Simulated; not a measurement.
# Ag4CdYb, PBE: a self-consistent calculation at fixed positions

Program: an electronic-structure code (development build), plane waves with its own PAW datasets. The cell is a known structure type with other elements put in, then strained and with its atoms displaced. It was generated, and needn't be a real material.

## Input

Lengths are in Å, energies in eV and positions fractional. Keys for the starting density, mixing and convergence are left out.

```yaml
crystal:
  lattice:
    - [0.089028, 3.777687, 3.684581]
    - [3.894928, -0.043739, 3.817348]
    - [3.853364, 3.86889, -0.002175]
  atoms:
    - { symbol: Ag, position: [0.377538, 0.37985, 0.369405] }
    - { symbol: Ag, position: [0.877129, 0.381847, 0.36777] }
    - { symbol: Ag, position: [0.361501, 0.387218, 0.878653] }
    - { symbol: Ag, position: [0.364891, 0.882799, 0.373268] }
    - { symbol: Cd, position: [0.997371, 0.008057, 0.002168] }
    - { symbol: Yb, position: [0.744967, 0.750418, 0.755154], spin: 1.0 }
kpoints:
  mp_grid: { grid: [4, 4, 4], shift: [0.0, 0.0, 0.0] }
magnetization:
  spin_polarized: true
scf:
  occupations: { method: fermi_dirac, width: 0.0103 }
hamiltonian:
  pseudopotentials: { kind: paw }
  xc: pbe
basis:
  ecutwfc: 420
```

## Result

- Free energy: -52412.1394 eV per cell, -8735.3566 eV per atom (its zero depends on the PAW datasets)
- Energy extrapolated to zero smearing: -52412.1380 eV per cell
- Valence electrons: 120
- k-points at the start of the run: 36
- Spin: collinear, with every site's spin moment under 0.01 μB

Electrons near each atom are the smooth valence density's integral over a sphere (radii in Å: Ag 1.40, Cd 1.40, Yb 1.40). The spheres may overlap, only waves up to 11 Å⁻¹ are summed, and the values aren't ionic charges.

| Atom | Electrons |
|---|---|
| Ag 1 | 18.29 |
| Ag 2 | 18.33 |
| Ag 3 | 18.29 |
| Ag 4 | 18.28 |
| Cd 5 | 18.74 |
| Yb 6 | 22.06 |

Long-wave Fourier components of the smooth valence density, as its integral over the cell times exp(-iG·r), in electrons:

| h k l | d, Å | Re | Im |
|---|---|---|---|
| 0 1 0 | 4.482 | -6.70 | -2.05 |
| 0 0 1 | 4.415 | -3.69 | -3.83 |
| 1 1 1 | 4.412 | -5.81 | 1.45 |
| 1 0 0 | 4.276 | -4.49 | -3.58 |
| 1 0 1 | 3.843 | -3.11 | 0.06 |
| 0 1 1 | 3.828 | -5.25 | -0.26 |
| 1 1 0 | 3.749 | -3.13 | -1.05 |
| 0 1 -1 | 2.733 | 28.0 | -0.48 |
| 1 1 2 | 2.730 | 28.0 | -0.33 |
| 1 2 1 | 2.726 | 27.8 | -2.26 |
| 1 -1 0 | 2.694 | 27.6 | 1.74 |
| 2 1 1 | 2.637 | 27.3 | 2.44 |
| 1 0 -1 | 2.633 | 27.3 | 0.80 |
| 1 0 2 | 2.336 | 25.4 | -27.4 |

This state isn't known to be the ground state.
